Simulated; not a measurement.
# Bi4Sb4O16, PBE: a self-consistent calculation at fixed positions

Program: an electronic-structure code (development build), plane waves with its own PAW datasets. The cell is strained, with displaced atoms. It was generated, and needn't be a real material.

## Input

Lengths are in Å, energies in eV and positions fractional. Keys for the starting density, mixing and convergence are left out.

```yaml
crystal:
  lattice:
    - [1.624267, 2.497047, 5.940098]
    - [5.582985, 0.000542, -0.000708]
    - [-1.623297, 7.496258, -5.942514]
  atoms:
    - { symbol: Bi, position: [0.134167, 0.787576, 0.634316] }
    - { symbol: Bi, position: [0.648973, 0.737652, 0.131287] }
    - { symbol: Bi, position: [0.37005, 0.255776, 0.86758] }
    - { symbol: Bi, position: [0.878528, 0.242297, 0.360502] }
    - { symbol: Sb, position: [0.976208, 0.001969, 0.979218] }
    - { symbol: Sb, position: [0.50833, 0.011056, 0.49892] }
    - { symbol: Sb, position: [0.270443, 0.492631, 0.259192] }
    - { symbol: Sb, position: [0.731807, 0.502033, 0.753904] }
    - { symbol: O, position: [0.136462, 0.958007, 0.837321] }
    - { symbol: O, position: [0.638856, 0.97173, 0.346471] }
    - { symbol: O, position: [0.440512, 0.549701, 0.750848] }
    - { symbol: O, position: [0.935089, 0.532411, 0.25016] }
    - { symbol: O, position: [0.381617, 0.044353, 0.667762] }
    - { symbol: O, position: [0.840077, 0.027372, 0.164701] }
    - { symbol: O, position: [0.056581, 0.475698, 0.756543] }
    - { symbol: O, position: [0.557401, 0.452211, 0.240132] }
    - { symbol: O, position: [0.226379, 0.173583, 0.111899] }
    - { symbol: O, position: [0.741637, 0.144249, 0.611247] }
    - { symbol: O, position: [0.288431, 0.320975, 0.419349] }
    - { symbol: O, position: [0.822996, 0.332409, 0.916601] }
    - { symbol: O, position: [0.26827, 0.822937, 0.387713] }
    - { symbol: O, position: [0.764975, 0.83308, 0.884121] }
    - { symbol: O, position: [0.207777, 0.676584, 0.069369] }
    - { symbol: O, position: [0.695191, 0.65445, 0.578687] }
kpoints:
  mp_grid: { grid: [3, 4, 2], shift: [0.0, 0.0, 0.5] }
magnetization:
  spin_polarized: false
scf:
  occupations: { method: gaussian, width: 0.1139 }
  lower_state_search: "off"
hamiltonian:
  pseudopotentials: { kind: paw }
  xc: pbe
basis:
  ecutwfc: 420
```

## Result

- Free energy: -84592.1480 eV per cell, -3524.6728 eV per atom (its zero depends on the PAW datasets)
- Energy extrapolated to zero smearing: -84592.1480 eV per cell
- Valence electrons: 216
- k-points at the start of the run: 12
- Spin: not polarised

Electrons near each atom are the smooth valence density's integral over a sphere (radii in Å: Bi 1.40, Sb 1.40, O 0.95). The spheres may overlap, only waves up to 11 Å⁻¹ are summed, and the values aren't ionic charges.

| Atom | Electrons |
|---|---|
| Bi 1 | 12.70 |
| Bi 2 | 12.74 |
| Bi 3 | 12.68 |
| Bi 4 | 12.75 |
| Sb 5 | 13.82 |
| Sb 6 | 13.92 |
| Sb 7 | 13.61 |
| Sb 8 | 13.94 |
| O 9 | 5.80 |
| O 10 | 5.76 |
| O 11 | 5.78 |
| O 12 | 5.72 |
| O 13 | 5.74 |
| O 14 | 5.72 |
| O 15 | 5.64 |
| O 16 | 5.74 |
| O 17 | 5.62 |
| O 18 | 5.75 |
| O 19 | 5.75 |
| O 20 | 5.84 |
| O 21 | 5.68 |
| O 22 | 5.83 |
| O 23 | 5.59 |
| O 24 | 5.68 |

Long-wave Fourier components of the smooth valence density, as the integral over the cell of the density times exp(-iG·r), in electrons:

| h k l | d, Å | Re | Im |
|---|---|---|---|
| 0 0 1 | 9.213 | 0.52 | 2.16 |
| 1 0 0 | 6.206 | -1.77 | 3.47 |
| 1 0 -1 | 5.941 | 18.6 | 1.70 |
| 0 1 0 | 5.386 | 2.52 | -1.16 |
| 0 1 -1 | 4.871 | -0.98 | -2.24 |
| 1 1 -1 | 4.646 | -0.32 | -2.59 |
| 0 0 2 | 4.607 | -21.1 | 5.66 |
| 1 0 1 | 4.605 | 17.6 | 2.94 |
| 1 1 0 | 4.561 | 2.43 | 1.92 |
| 0 1 1 | 4.456 | -5.98 | 4.20 |
| 1 0 -2 | 4.293 | -1.03 | -3.99 |
| 1 1 -2 | 3.830 | -0.69 | 1.49 |
| 1 -1 0 | 3.706 | 4.98 | 1.51 |
| 1 1 1 | 3.692 | 17.3 | 2.90 |

This state isn't known to be the ground state.
